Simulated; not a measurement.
# Ho2Ge2Cl2, a composed functional: a self-consistent calculation at fixed positions

Program: an electronic-structure code (development build), plane waves with its own PAW datasets. The cell is a known structure type with other elements put in, at an estimated volume. It was generated, and needn't be a real material.

## Input

Lengths are in Å, energies in eV and positions fractional. Keys for the starting density, mixing and convergence are left out.

```yaml
crystal:
  lattice:
    - [4.091931, 0.0, 0.0]
    - [0.0, 4.091931, 0.0]
    - [0.0, 0.0, 6.93936]
  atoms:
    - { symbol: Ho, position: [0.0, 0.5, 0.17] }
    - { symbol: Ho, position: [0.5, 0.0, 0.83] }
    - { symbol: Ge, position: [0.0, 0.0, 0.0] }
    - { symbol: Ge, position: [0.5, 0.5, 0.0] }
    - { symbol: Cl, position: [0.0, 0.5, 0.63] }
    - { symbol: Cl, position: [0.5, 0.0, 0.37] }
kpoints:
  mp_grid: { grid: [3, 3, 2], shift: [0, 0, 0] }
magnetization:
  spin_polarized: false
scf:
  occupations: { method: gaussian, width: 0.0784 }
hamiltonian:
  pseudopotentials: { kind: paw }
  xc:
    exchange: pbe
    correlation: pbe
    exx: { coeff: 0.292, omega: 0.305 }
basis:
  ecutwfc: 420
```

## Result

The hybrid ran on the mesh above. Its free energy and density were then corrected to a 5×5×3 mesh, by adding the change that a PBE run showed between the two meshes.

- Free energy: -33379.4162 eV per cell, -5563.2360 eV per atom (its zero depends on the PAW datasets)
- Valence electrons: 84
- Spin: not polarised

Electrons near each atom are the smooth valence density's integral over a sphere (radii in Å: Ho 1.40, Ge 1.40, Cl 1.28). The spheres may overlap, only waves up to 11 Å⁻¹ are summed, and the values aren't ionic charges.

| Atom | Electrons |
|---|---|
| Ho 1 | 19.52 |
| Ho 2 | 19.52 |
| Ge 3 | 13.84 |
| Ge 4 | 13.84 |
| Cl 5 | 6.20 |
| Cl 6 | 6.20 |

Long-wave Fourier components of the smooth valence density, as its integral over the cell times exp(-iG·r), in electrons:

| h k l | d, Å | Re | Im |
|---|---|---|---|
| 0 0 1 | 6.939 | 35.7 | 0.00 |
| 0 1 1 | 3.525 | 0.00 | 19.9 |
| 0 1 -1 | 3.525 | 0.00 | -19.9 |
| 1 0 1 | 3.525 | 0.00 | -19.9 |
| 1 0 -1 | 3.525 | 0.00 | 19.9 |
| 0 0 2 | 3.470 | 5.12 | 0.00 |
| 1 1 0 | 2.893 | -14.0 | 0.00 |
| 1 -1 0 | 2.893 | -14.0 | 0.00 |
| 1 1 1 | 2.671 | 10.1 | 0.00 |
| 1 1 -1 | 2.671 | 10.1 | 0.00 |
| 1 -1 1 | 2.671 | 10.1 | 0.00 |
| 1 -1 -1 | 2.671 | 10.1 | 0.00 |
| 0 1 2 | 2.646 | 0.00 | 26.8 |
| 0 1 -2 | 2.646 | 0.00 | -26.8 |

This state isn't known to be the ground state.
